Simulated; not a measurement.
# As4, PBE: a self-consistent calculation at fixed positions

Program: an electronic-structure code (development build), plane waves with its own PAW datasets. The cell is strained, with displaced atoms. It was generated, and needn't be a real material.

## Input

Lengths are in Å, energies in eV and positions fractional. Keys for the starting density, mixing and convergence are left out.

```yaml
crystal:
  lattice:
    - [-3.68194, -0.000643, -4.0e-06]
    - [-0.000787, -4.506127, -0.001123]
    - [1.840976, 0.001704, 5.545783]
  atoms:
    - { symbol: As, position: [0.184304, 0.925524, 0.207558] }
    - { symbol: As, position: [0.676154, 0.572738, 0.232919] }
    - { symbol: As, position: [0.800279, 0.021241, 0.772443] }
    - { symbol: As, position: [0.451017, 0.497695, 0.836349] }
kpoints:
  mp_grid: { grid: [5, 4, 3], shift: [0.0, 0.0, 0.5] }
magnetization:
  spin_polarized: false
scf:
  occupations: { method: fermi_dirac }
  lower_state_search: "off"
hamiltonian:
  pseudopotentials: { kind: paw }
  xc: pbe
basis:
  ecutwfc: 420
```

## Result

- Free energy: -19423.4104 eV per cell, -4855.8526 eV per atom (its zero depends on the PAW datasets)
- Energy extrapolated to zero smearing: -19423.3871 eV per cell
- Valence electrons: 60
- k-points at the start of the run: 31
- Spin: not polarised

Electrons near each atom are the smooth valence density's integral over a sphere (radii in Å: As 1.40). The spheres may overlap, only waves up to 11 Å⁻¹ are summed, and the values aren't ionic charges.

| Atom | Electrons |
|---|---|
| As 1 | 14.05 |
| As 2 | 14.25 |
| As 3 | 13.84 |
| As 4 | 14.07 |

Long-wave Fourier components of the smooth valence density, as its integral over the cell times exp(-iG·r), in electrons:

| h k l | d, Å | Re | Im |
|---|---|---|---|
| 0 0 1 | 5.546 | 13.4 | -1.46 |
| 0 1 0 | 4.506 | -0.18 | 9.08 |
| 0 1 -1 | 3.498 | -13.8 | -0.13 |
| 0 1 1 | 3.496 | 8.52 | 3.26 |
| 1 0 -1 | 3.494 | 3.07 | 3.05 |
| 1 0 0 | 3.494 | -7.50 | 6.85 |
| 0 0 2 | 2.773 | -30.9 | 4.20 |
| 1 1 -1 | 2.762 | 33.4 | -4.47 |
| 1 1 0 | 2.762 | 20.5 | -4.04 |
| 1 -1 0 | 2.761 | 17.8 | -3.18 |
| 1 -1 -1 | 2.761 | 32.0 | -2.80 |
| 1 0 -2 | 2.609 | 4.64 | 0.17 |
| 1 0 1 | 2.609 | -9.68 | -5.58 |
| 0 1 -2 | 2.362 | -6.35 | 1.53 |

This state isn't known to be the ground state.
